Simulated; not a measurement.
# Ni4As4Se4, LDA: a self-consistent calculation at fixed positions

Program: an electronic-structure code (development build), plane waves with its own PAW datasets. The cell is a known structure type with other elements put in, then strained and with its atoms displaced. It was generated, and needn't be a real material.

## Input

Lengths are in Å, energies in eV and positions fractional. Keys for the starting density, mixing and convergence are left out.

```yaml
crystal:
  lattice:
    - [6.109882, -0.111252, 0.079361]
    - [-0.111369, 5.848493, -0.086279]
    - [0.079331, -0.086155, 5.826215]
  atoms:
    - { symbol: Ni, position: [0.957187, 0.281569, 0.000121] }
    - { symbol: Ni, position: [0.99326, 0.720564, 0.499837] }
    - { symbol: Ni, position: [0.485998, 0.231518, 0.490978] }
    - { symbol: Ni, position: [0.492185, 0.730462, 0.02217] }
    - { symbol: As, position: [0.632873, 0.901104, 0.643035] }
    - { symbol: As, position: [0.385897, 0.137339, 0.107841] }
    - { symbol: As, position: [0.85274, 0.855726, 0.112914] }
    - { symbol: As, position: [0.14026, 0.161595, 0.632741] }
    - { symbol: Se, position: [0.384003, 0.635737, 0.385976] }
    - { symbol: Se, position: [0.66833, 0.390468, 0.888001] }
    - { symbol: Se, position: [0.130399, 0.624038, 0.842332] }
    - { symbol: Se, position: [0.854576, 0.360945, 0.405727] }
kpoints:
  mp_grid: { grid: [3, 3, 3], shift: [0.5, 0.0, 0.0] }
magnetization:
  spin_polarized: false
scf:
  occupations: { method: gaussian, width: 0.1143 }
  lower_state_search: "off"
hamiltonian:
  pseudopotentials: { kind: paw }
  xc: lda
basis:
  ecutwfc: 420
```

## Result

- Free energy: -63722.5731 eV per cell, -5310.2144 eV per atom (its zero depends on the PAW datasets)
- Energy extrapolated to zero smearing: -63722.5458 eV per cell
- Valence electrons: 196
- k-points at the start of the run: 14
- Spin: not polarised

Electrons near each atom are the smooth valence density's integral over a sphere (radii in Å: Ni 1.38, As 1.40, Se 1.40). The spheres may overlap, only waves up to 11 Å⁻¹ are summed, and the values aren't ionic charges.

| Atom | Electrons |
|---|---|
| Ni 1 | 18.10 |
| Ni 2 | 17.80 |
| Ni 3 | 17.95 |
| Ni 4 | 17.92 |
| As 5 | 13.94 |
| As 6 | 13.90 |
| As 7 | 13.89 |
| As 8 | 13.98 |
| Se 9 | 15.04 |
| Se 10 | 15.37 |
| Se 11 | 15.08 |
| Se 12 | 15.11 |

Long-wave Fourier components of the smooth valence density, as its integral over the cell times exp(-iG·r), in electrons:

| h k l | d, Å | Re | Im |
|---|---|---|---|
| 1 0 0 | 6.105 | -2.21 | 8.15 |
| 0 1 0 | 5.844 | -11.4 | -2.36 |
| 0 0 1 | 5.823 | -0.81 | 3.74 |
| 1 -1 0 | 4.301 | -14.1 | 0.39 |
| 1 0 1 | 4.269 | 0.27 | 15.8 |
| 0 1 -1 | 4.186 | -4.21 | 3.45 |
| 1 0 -1 | 4.160 | -3.07 | -1.22 |
| 1 1 0 | 4.146 | -5.33 | -1.91 |
| 0 1 1 | 4.067 | 0.48 | 1.16 |
| 1 -1 1 | 3.526 | 0.21 | 18.2 |
| 1 -1 -1 | 3.396 | 1.11 | 27.5 |
| 1 1 -1 | 3.382 | 7.69 | -24.0 |
| 1 1 1 | 3.373 | 3.81 | -32.2 |
| 2 0 0 | 3.053 | 40.4 | 12.9 |

This state isn't known to be the ground state.
